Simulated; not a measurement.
# Bi2P2O8, PBE: a self-consistent calculation at fixed positions

Program: an electronic-structure code (development build), plane waves with its own PAW datasets. The cell is strained, with displaced atoms. It was generated, and needn't be a real material.

## Input

Lengths are in Å, energies in eV and positions fractional. Keys for the starting density, mixing and convergence are left out.

```yaml
crystal:
  lattice:
    - [4.818441, -0.053938, 0.11744]
    - [-0.078104, 6.892929, -0.286958]
    - [-0.397198, -0.184067, 4.619432]
  atoms:
    - { symbol: Bi, position: [0.127257, 0.239789, 0.136804] }
    - { symbol: Bi, position: [0.850547, 0.743676, 0.829426] }
    - { symbol: P, position: [0.384088, 0.749204, 0.299478] }
    - { symbol: P, position: [0.620233, 0.250838, 0.681196] }
    - { symbol: O, position: [0.677411, 0.745591, 0.221867] }
    - { symbol: O, position: [0.326825, 0.263661, 0.756158] }
    - { symbol: O, position: [0.594796, 0.249856, 0.370523] }
    - { symbol: O, position: [0.404958, 0.747863, 0.644902] }
    - { symbol: O, position: [0.199426, 0.577939, 0.184418] }
    - { symbol: O, position: [0.80428, 0.065089, 0.833403] }
    - { symbol: O, position: [0.7755, 0.415134, 0.8055] }
    - { symbol: O, position: [0.210003, 0.928805, 0.166894] }
kpoints:
  mp_grid: { grid: [4, 3, 4], shift: [0.0, 0.5, 0.0] }
magnetization:
  spin_polarized: false
scf:
  occupations: { method: fermi_dirac }
  lower_state_search: "off"
hamiltonian:
  pseudopotentials: { kind: paw }
  xc: pbe
basis:
  ecutwfc: 420
```

## Result

- Free energy: -30844.4908 eV per cell, -2570.3742 eV per atom (its zero depends on the PAW datasets)
- Energy extrapolated to zero smearing: -30844.4908 eV per cell
- Valence electrons: 88
- k-points at the start of the run: 26
- Spin: not polarised

Electrons near each atom are the smooth valence density's integral over a sphere (radii in Å: Bi 1.40, P 1.39, O 0.95). The spheres may overlap, only waves up to 11 Å⁻¹ are summed, and the values aren't ionic charges.

| Atom | Electrons |
|---|---|
| Bi 1 | 12.73 |
| Bi 2 | 12.76 |
| P 3 | 9.47 |
| P 4 | 10.63 |
| O 5 | 6.02 |
| O 6 | 6.02 |
| O 7 | 6.00 |
| O 8 | 5.83 |
| O 9 | 5.94 |
| O 10 | 5.78 |
| O 11 | 6.09 |
| O 12 | 5.82 |

Long-wave Fourier components of the smooth valence density, as its integral over the cell times exp(-iG·r), in electrons:

| h k l | d, Å | Re | Im |
|---|---|---|---|
| 0 1 0 | 6.874 | -0.04 | -0.01 |
| 1 0 0 | 4.809 | 1.65 | 1.13 |
| 0 0 1 | 4.616 | 13.6 | 1.73 |
| 1 -1 0 | 3.995 | 7.19 | 0.14 |
| 0 1 -1 | 3.986 | 2.50 | 0.97 |
| 1 1 0 | 3.889 | -4.79 | -1.24 |
| 0 1 1 | 3.695 | 0.70 | -1.22 |
| 1 0 -1 | 3.440 | 32.2 | -0.07 |
| 0 2 0 | 3.437 | -29.5 | -0.92 |
| 1 0 1 | 3.230 | -2.67 | -1.39 |
| 1 1 -1 | 3.128 | -0.46 | -1.77 |
| 1 -1 -1 | 3.028 | 2.02 | 0.10 |
| 1 -1 1 | 3.013 | 15.4 | 3.44 |
| 0 2 -1 | 2.872 | 4.50 | 0.31 |

This state isn't known to be the ground state.
